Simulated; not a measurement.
# Cu2S2, PBE: a self-consistent calculation at fixed positions

Program: an electronic-structure code (development build), plane waves with its own PAW datasets. The cell is a known structure type with other elements put in, at an estimated volume. It was generated, and needn't be a real material.

## Input

Lengths are in Å, energies in eV and positions fractional. Keys for the starting density, mixing and convergence are left out.

```yaml
crystal:
  lattice:
    - [3.48108516, 0.0, 0.0]
    - [-1.74054258, 3.01471072, 0.0]
    - [0.0, 0.0, 5.39466373]
  atoms:
    - { symbol: Cu, position: [0.0, 0.0, 0.0], spin: 1, spin_axis: [1.0, 0.0, 0.0] }
    - { symbol: Cu, position: [0.0, 0.0, 0.5], spin: 1, spin_axis: [1.0, 0.0, 0.0] }
    - { symbol: S, position: [0.3333, 0.6667, 0.25] }
    - { symbol: S, position: [0.6666, 0.3333, 0.75] }
kpoints:
  mp_grid: { grid: [6, 6, 4], shift: [0.0, 0.0, 0.0] }
magnetization:
  noncollinear: true
  spin_orbit: false
  spin_spiral: { q: [0.0, 0.0, 0.0] }
scf:
  occupations: { method: methfessel_paxton, width: 0.0313 }
hamiltonian:
  pseudopotentials: { kind: paw }
  xc: pbe
basis:
  ecutwfc: 420
```

## Result

- Free energy: -15054.5480 eV per cell, -3763.6370 eV per atom (its zero depends on the PAW datasets)
- Energy extrapolated to zero smearing: -15054.5480 eV per cell
- Valence electrons: 50
- k-points at the start of the run: 39
- Spin: spinor wavefunctions

Electrons near each atom are the smooth valence density's integral over a sphere (radii in Å: Cu 1.40, S 1.32). The spheres may overlap, only waves up to 11 Å⁻¹ are summed, and the values aren't ionic charges. The spin moments are the program's own, under a smooth weight round each atom that overlaps its neighbours', so an atom can show some of a neighbour's spin and they needn't add up to the total. Each is in the spiral's frame at its atom.

| Atom | Electrons | Spin moment (x, y, z), μB |
|---|---|---|
| Cu 1 | 18.73 | 0.01, 0.00, 0.00 |
| Cu 2 | 18.73 | 0.01, 0.00, 0.00 |
| S 3 | 5.43 | 0.01, 0.00, 0.00 |
| S 4 | 5.43 | 0.01, 0.00, 0.00 |

Long-wave Fourier components of the smooth valence density, as its integral over the cell times exp(-iG·r), in electrons:

| h k l | d, Å | Re | Im |
|---|---|---|---|
| 0 1 0 | 3.015 | 26.5 | 0.00 |
| 1 0 0 | 3.015 | 26.5 | 0.00 |
| 1 -1 0 | 3.015 | 26.5 | 0.00 |
| 0 0 2 | 2.697 | 23.3 | 0.00 |
| 0 1 1 | 2.632 | 3.47 | 0.00 |
| 0 1 -1 | 2.632 | -3.47 | 0.00 |
| 1 0 1 | 2.632 | -3.47 | 0.00 |
| 1 0 -1 | 2.632 | 3.47 | 0.00 |
| 1 -1 1 | 2.632 | 3.47 | 0.00 |
| 1 -1 -1 | 2.632 | -3.47 | 0.00 |
| 0 1 2 | 2.010 | 23.6 | 0.00 |
| 0 1 -2 | 2.010 | 23.6 | 0.00 |
| 1 0 2 | 2.010 | 23.6 | 0.00 |
| 1 0 -2 | 2.010 | 23.6 | 0.00 |

This state isn't known to be the ground state.
